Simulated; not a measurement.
# O4HoClBi2, PBE +U: a self-consistent calculation at fixed positions

Program: an electronic-structure code (development build), plane waves with its own PAW datasets. The cell is a known structure type with other elements put in, at an estimated volume. It was generated, and needn't be a real material.

## Input

Lengths are in Å, energies in eV and positions fractional. Keys for the starting density, mixing and convergence are left out.

```yaml
crystal:
  lattice:
    - [3.86544757, 0.0, 0.0]
    - [0.0, 3.86544757, 0.0]
    - [0.0, 0.0, 8.89991527]
  atoms:
    - { symbol: O, position: [0.5, 0.0, 0.839] }
    - { symbol: O, position: [0.0, 0.5, 0.839] }
    - { symbol: O, position: [0.5, 0.0, 0.161] }
    - { symbol: O, position: [0.0, 0.5, 0.161] }
    - { symbol: Ho, position: [0.0, 0.0, 0.0] }
    - { symbol: Cl, position: [0.0, 0.0, 0.5] }
    - { symbol: Bi, position: [0.5, 0.5, 0.7166] }
    - { symbol: Bi, position: [0.5, 0.5, 0.2834] }
kpoints:
  mp_grid: { grid: [5, 5, 2], shift: [0.5, 0.5, 0.0] }
magnetization:
  spin_polarized: true
scf:
  occupations: { method: fermi_dirac }
hamiltonian:
  pseudopotentials: { kind: paw }
  xc: pbe
  hubbard:
    projectors: all-electron-ortho-atomic
    sites:
      - { species: Ho, l: f, u_eff: 3.53 }
      - { species: O, l: p, u_eff: 0.0 }
    v: [{ species: [Ho, O], l: [f, p], v: 0.86, r_cut: 2.887 }]
basis:
  ecutwfc: 420
```

## Result

- Free energy: -39467.1467 eV per cell, -4933.3933 eV per atom (its zero depends on the PAW datasets)
- Energy extrapolated to zero smearing: -39467.1467 eV per cell
- Valence electrons: 82
- k-points at the start of the run: 26 (the crystal's symmetry wasn't imposed)
- Spin: collinear
- Total spin moment of the cell: about 4.0 μB

Electrons near each atom are the smooth valence density's integral over a sphere (radii in Å: O 0.95, Ho 1.40, Cl 1.28, Bi 1.40). The spheres may overlap, only waves up to 11 Å⁻¹ are summed, and the values aren't ionic charges. The spin moments are the program's own, from other spheres that don't overlap.

| Atom | Electrons | Spin moment, μB |
|---|---|---|
| O 1 | 5.70 | 0.01 |
| O 2 | 5.70 | 0.01 |
| O 3 | 5.70 | 0.01 |
| O 4 | 5.70 | 0.01 |
| Ho 5 | 18.79 | 3.91 |
| Cl 6 | 6.20 | 0.00 |
| Bi 7 | 12.76 | 0.00 |
| Bi 8 | 12.76 | 0.00 |

Long-wave Fourier components of the smooth valence density, as its integral over the cell times exp(-iG·r), in electrons:

| h k l | d, Å | Re | Im |
|---|---|---|---|
| 0 0 1 | 8.900 | 19.8 | 0.00 |
| 0 0 2 | 4.450 | -7.15 | 0.00 |
| 0 1 0 | 3.865 | 0.84 | 0.00 |
| 1 0 0 | 3.865 | 0.84 | 0.00 |
| 0 1 1 | 3.546 | 14.5 | 0.00 |
| 0 1 -1 | 3.546 | 14.5 | 0.00 |
| 1 0 1 | 3.546 | 14.5 | 0.00 |
| 1 0 -1 | 3.546 | 14.5 | 0.00 |
| 0 0 3 | 2.967 | 1.14 | 0.00 |
| 0 1 2 | 2.918 | 30.4 | 0.00 |
| 0 1 -2 | 2.918 | 30.4 | 0.00 |
| 1 0 2 | 2.918 | 30.4 | 0.00 |
| 1 0 -2 | 2.918 | 30.4 | 0.00 |
| 1 1 0 | 2.733 | 12.8 | 0.00 |

This state isn't known to be the ground state. An open f shell has many self-consistent states, and a run often ends in a higher one.
